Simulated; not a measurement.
# SrAs2Fe2, BLYP: a self-consistent calculation at fixed positions

Program: an electronic-structure code (development build), plane waves with its own PAW datasets. The cell is a crystal's, with a point defect. It was generated, and needn't be a real material.

## Input

Lengths are in Å, energies in eV and positions fractional. Keys for the starting density, mixing and convergence are left out.

```yaml
crystal:
  lattice:
    - [0.033292, 3.82357, 0.02176]
    - [3.781042, 0.033292, 0.07216]
    - [1.79349, 1.894152, -6.03461]
  atoms:
    - { symbol: Sr, position: [0.000421, 0.003353, 0.000546] }
    - { symbol: As, position: [0.240185, 0.739314, 0.503935] }
    - { symbol: Fe, position: [0.751849, 0.260475, 0.498712] }
    - { symbol: As, position: [0.361953, 0.349926, 0.287542] }
    - { symbol: Fe, position: [0.643247, 0.647827, 0.726232] }
kpoints:
  mp_grid: { grid: [5, 5, 3], shift: [0.0, 0.5, 0.0] }
magnetization:
  spin_polarized: false
scf:
  occupations: { method: fermi_dirac }
  lower_state_search: "off"
hamiltonian:
  pseudopotentials: { kind: paw }
  xc: blyp
basis:
  ecutwfc: 420
```

## Result

- Free energy: -22264.3404 eV per cell, -4452.8681 eV per atom (its zero depends on the PAW datasets)
- Energy extrapolated to zero smearing: -22264.2218 eV per cell
- Valence electrons: 72
- k-points at the start of the run: 38
- Spin: not polarised

Electrons near each atom are the smooth valence density's integral over a sphere (radii in Å: Sr 1.40, As 1.40, Fe 1.40). The spheres may overlap, only waves up to 11 Å⁻¹ are summed, and the values aren't ionic charges.

| Atom | Electrons |
|---|---|
| Sr 1 | 8.15 |
| As 2 | 14.65 |
| Fe 3 | 16.17 |
| As 4 | 14.69 |
| Fe 5 | 15.96 |

Long-wave Fourier components of the smooth valence density, as its integral over the cell times exp(-iG·r), in electrons:

| h k l | d, Å | Re | Im |
|---|---|---|---|
| 0 0 1 | 6.078 | -25.4 | 1.70 |
| 1 0 0 | 3.658 | -8.68 | 2.84 |
| 0 1 0 | 3.647 | -10.1 | -0.57 |
| 1 0 1 | 3.636 | -10.1 | -1.70 |
| 0 1 1 | 3.570 | -9.34 | 0.86 |
| 0 0 2 | 3.039 | 6.17 | 0.80 |
| 0 1 -1 | 2.817 | 24.7 | 2.80 |
| 1 0 -1 | 2.796 | 21.3 | -0.36 |
| 1 0 2 | 2.766 | 22.1 | -1.08 |
| 0 1 2 | 2.713 | 20.5 | -3.50 |
| 1 1 1 | 2.711 | 4.04 | -1.48 |
| 1 -1 0 | 2.665 | 3.91 | -0.86 |
| 1 1 0 | 2.508 | 17.9 | -1.01 |
| 1 -1 1 | 2.458 | 17.8 | 2.03 |

This state isn't known to be the ground state.
